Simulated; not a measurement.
# Zn2Na2Sb2Cl2Ba2H2, r2SCAN: a self-consistent calculation at fixed positions

Program: an electronic-structure code (development build), plane waves with its own PAW datasets. The cell is a stack of two films. It was generated, and needn't be a real material.

## Input

Lengths are in Å, energies in eV and positions fractional. Keys for the starting density, mixing and convergence are left out.

```yaml
crystal:
  lattice:
    - [7.547731, 0.090692, -0.003043]
    - [-0.054398, -4.456875, -0.025529]
    - [-0.003952, 0.055271, 9.504861]
  atoms:
    - { symbol: Zn, position: [0.218559, 0.147581, 0.387594] }
    - { symbol: Zn, position: [0.195076, 0.65138, 0.106614] }
    - { symbol: Na, position: [0.85551, 0.018654, 0.116248] }
    - { symbol: Na, position: [0.542624, 0.634201, 0.373362] }
    - { symbol: Sb, position: [0.405488, 0.03096, 0.113362] }
    - { symbol: Sb, position: [0.012554, 0.551158, 0.369916] }
    - { symbol: Cl, position: [0.004652, 0.03515, 0.858201] }
    - { symbol: Cl, position: [0.698882, 0.567806, 0.625905] }
    - { symbol: Ba, position: [0.559601, 0.058655, 0.850899] }
    - { symbol: Ba, position: [0.082077, 0.643791, 0.609298] }
    - { symbol: H, position: [0.319903, 0.027718, 0.599569] }
    - { symbol: H, position: [0.314846, 0.438616, 0.842245] }
kpoints:
  mp_grid: { grid: [3, 4, 2], shift: [0.0, 0.0, 0.5] }
magnetization:
  spin_polarized: false
scf:
  occupations: { method: fermi_dirac, width: 0.0741 }
  lower_state_search: "off"
hamiltonian:
  pseudopotentials: { kind: paw }
  xc: r2scan
basis:
  ecutwfc: 500
```

## Result

- Free energy: -36757.9608 eV per cell, -3063.1634 eV per atom (its zero depends on the PAW datasets)
- Energy extrapolated to zero smearing: -36757.9599 eV per cell
- Valence electrons: 108
- k-points at the start of the run: 12
- Spin: not polarised

Electrons near each atom are the smooth valence density's integral over a sphere (radii in Å: Zn 1.40, Na 1.40, Sb 1.40, Cl 1.28, Ba 1.40, H 0.66). The spheres may overlap, only waves up to 11 Å⁻¹ are summed, and the values aren't ionic charges.

| Atom | Electrons |
|---|---|
| Zn 1 | 11.21 |
| Zn 2 | 11.19 |
| Na 3 | 8.22 |
| Na 4 | 8.19 |
| Sb 5 | 13.39 |
| Sb 6 | 13.56 |
| Cl 7 | 6.22 |
| Cl 8 | 6.26 |
| Ba 9 | 7.43 |
| Ba 10 | 7.70 |
| H 11 | 0.59 |
| H 12 | 0.59 |

Long-wave Fourier components of the smooth valence density, as its integral over the cell times exp(-iG·r), in electrons:

| h k l | d, Å | Re | Im |
|---|---|---|---|
| 0 0 1 | 9.504 | -0.60 | -22.1 |
| 1 0 0 | 7.546 | 8.37 | -18.6 |
| 1 0 -1 | 5.913 | 5.06 | 1.30 |
| 1 0 1 | 5.907 | -25.5 | -3.55 |
| 0 0 2 | 4.752 | 3.54 | -0.06 |
| 0 1 0 | 4.456 | 5.19 | 9.32 |
| 0 1 -1 | 4.052 | 22.8 | -4.03 |
| 1 0 -2 | 4.023 | 1.39 | -9.28 |
| 1 0 2 | 4.019 | 0.72 | -0.32 |
| 0 1 1 | 4.016 | 28.7 | -1.90 |
| 1 -1 0 | 3.878 | -10.2 | -6.21 |
| 1 1 0 | 3.797 | -13.1 | 2.10 |
| 2 0 0 | 3.773 | 8.85 | -7.23 |
| 1 -1 1 | 3.603 | -9.67 | 13.3 |

This state isn't known to be the ground state.
